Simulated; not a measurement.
# VCl2, PBE0: a self-consistent calculation at fixed positions

Program: an electronic-structure code (development build), plane waves with its own PAW datasets. The cell is strained, with displaced atoms. It was generated, and needn't be a real material.

## Input

Lengths are in Å, energies in eV and positions fractional. Keys for the starting density, mixing and convergence are left out.

```yaml
crystal:
  lattice:
    - [1.786958, 3.121944, -0.072133]
    - [-1.857647, 3.162756, 0.005012]
    - [-0.124932, -0.062757, 5.862894]
  atoms:
    - { symbol: V, position: [0.058325, 0.995336, 0.019109], spin: 2.0 }
    - { symbol: Cl, position: [0.289572, 0.329152, 0.253161], spin: 0.0 }
    - { symbol: Cl, position: [0.635631, 0.757191, 0.715295], spin: 0.0 }
kpoints:
  mp_grid: { grid: [2, 2, 1], shift: [0, 0, 0] }
magnetization:
  spin_polarized: true
scf:
  occupations: { method: fermi_dirac, width: 0.0102 }
hamiltonian:
  pseudopotentials: { kind: paw }
  xc: pbe0
basis:
  ecutwfc: 420
```

## Result

The hybrid ran on the mesh above. Its free energy and density were then corrected to a 6×6×3 mesh, by adding the change that a PBE run showed between the two meshes.

- Free energy: -5076.4348 eV per cell, -1692.1449 eV per atom (its zero depends on the PAW datasets)
- Valence electrons: 27
- k-points at the start of the run: 4
- Spin: collinear
- Total spin moment of the cell: about 3.0 μB

Electrons near each atom are the smooth valence density's integral over a sphere (radii in Å: V 1.40, Cl 1.28). The spheres may overlap, only waves up to 11 Å⁻¹ are summed, and the values aren't ionic charges. The spin moments are the program's own, from other spheres that don't overlap.

| Atom | Electrons | Spin moment, μB |
|---|---|---|
| V 1 | 11.83 | 2.37 |
| Cl 2 | 6.33 | 0.01 |
| Cl 3 | 6.21 | -0.02 |

Long-wave Fourier components of the smooth valence density, as the integral over the cell of the density times exp(-iG·r), in electrons:

| h k l | d, Å | Re | Im |
|---|---|---|---|
| 0 0 1 | 5.858 | 9.69 | -1.40 |
| 0 1 0 | 3.183 | 7.01 | 0.72 |
| 1 1 0 | 3.141 | 2.38 | -2.65 |
| 1 0 0 | 3.119 | 4.61 | -3.90 |
| 0 0 2 | 2.929 | 1.47 | -3.33 |
| 0 1 1 | 2.828 | 2.00 | 0.33 |
| 1 0 -1 | 2.809 | 13.6 | -1.15 |
| 1 1 -1 | 2.794 | 4.22 | -1.26 |
| 0 1 -1 | 2.766 | 13.5 | -1.02 |
| 1 1 1 | 2.743 | 11.4 | -3.16 |
| 1 0 1 | 2.700 | 2.13 | -5.31 |
| 1 0 -2 | 2.188 | 7.41 | -0.71 |
| 0 1 2 | 2.184 | 7.81 | -1.44 |
| 1 1 -2 | 2.166 | 9.47 | -1.36 |

This state isn't known to be the ground state. The atoms' spin moments are those before the correction to the finer mesh.
